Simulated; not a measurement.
# O10Ca3Au2, PBE: a self-consistent calculation at fixed positions

Program: an electronic-structure code (development build), plane waves with its own PAW datasets. The cell is a known structure type with other elements put in, then strained and with its atoms displaced. It was generated, and needn't be a real material.

## Input

Lengths are in Å, energies in eV and positions fractional. Keys for the starting density, mixing and convergence are left out.

```yaml
crystal:
  lattice:
    - [3.739545, 3.728652, 0.077388]
    - [3.863251, -3.852908, 0.047728]
    - [2.83926, -0.072293, -5.971108]
  atoms:
    - { symbol: O, position: [0.670876, 0.668965, 0.538843] }
    - { symbol: O, position: [0.32707, 0.327549, 0.439566] }
    - { symbol: O, position: [0.908339, 0.923076, 0.696937] }
    - { symbol: O, position: [0.115583, 0.081203, 0.276371] }
    - { symbol: Ca, position: [0.254664, 0.767082, 0.499672] }
    - { symbol: Ca, position: [0.732687, 0.236923, 0.51528] }
    - { symbol: O, position: [0.395153, 0.845421, 0.825497] }
    - { symbol: O, position: [0.13705, 0.612739, 0.209812] }
    - { symbol: O, position: [0.632493, 0.137838, 0.218804] }
    - { symbol: O, position: [0.887386, 0.386388, 0.782892] }
    - { symbol: Ca, position: [0.012475, 0.9997, 0.00563] }
    - { symbol: Au, position: [0.661452, 0.620875, 0.820623] }
    - { symbol: Au, position: [0.334601, 0.358507, 0.173676] }
    - { symbol: O, position: [0.671062, 0.636598, 0.109091] }
    - { symbol: O, position: [0.338378, 0.354763, 0.879346] }
kpoints:
  mp_grid: { grid: [4, 4, 3], shift: [0.0, 0.0, 0.5] }
magnetization:
  spin_polarized: false
scf:
  occupations: { method: fermi_dirac, width: 0.0107 }
  lower_state_search: "off"
hamiltonian:
  pseudopotentials: { kind: paw }
  xc: pbe
basis:
  ecutwfc: 420
```

## Result

- Free energy: -37405.8684 eV per cell, -2493.7246 eV per atom (its zero depends on the PAW datasets)
- Energy extrapolated to zero smearing: -37405.8646 eV per cell
- Valence electrons: 128
- k-points at the start of the run: 26
- Spin: not polarised

Electrons near each atom are the smooth valence density's integral over a sphere (radii in Å: O 0.95, Ca 1.40, Au 1.40). The spheres may overlap, only waves up to 11 Å⁻¹ are summed, and the values aren't ionic charges.

| Atom | Electrons |
|---|---|
| O 1 | 5.75 |
| O 2 | 5.84 |
| O 3 | 5.71 |
| O 4 | 5.88 |
| Ca 5 | 8.63 |
| Ca 6 | 8.63 |
| O 7 | 5.64 |
| O 8 | 5.70 |
| O 9 | 5.55 |
| O 10 | 5.72 |
| Ca 11 | 8.70 |
| Au 12 | 19.63 |
| Au 13 | 19.98 |
| O 14 | 5.58 |
| O 15 | 5.64 |

Long-wave Fourier components of the smooth valence density, as its integral over the cell times exp(-iG·r), in electrons:

| h k l | d, Å | Re | Im |
|---|---|---|---|
| 0 0 1 | 6.017 | 7.48 | -0.31 |
| 0 1 0 | 5.177 | -15.8 | -1.40 |
| 1 0 0 | 5.044 | -11.5 | -1.21 |
| 0 1 1 | 4.732 | -27.7 | -2.32 |
| 1 0 1 | 4.593 | -27.6 | -2.27 |
| 1 -1 0 | 3.789 | 29.7 | -1.67 |
| 1 1 1 | 3.743 | 21.0 | -0.35 |
| 1 1 0 | 3.459 | 7.31 | -1.10 |
| 0 1 -1 | 3.425 | 14.5 | 1.91 |
| 1 0 -1 | 3.401 | 22.2 | -1.94 |
| 1 -1 -1 | 3.219 | 17.8 | 0.79 |
| 1 -1 1 | 3.194 | 20.0 | -0.57 |
| 0 1 2 | 3.054 | 4.13 | 1.59 |
| 0 0 2 | 3.008 | -10.7 | -0.62 |

This state isn't known to be the ground state.
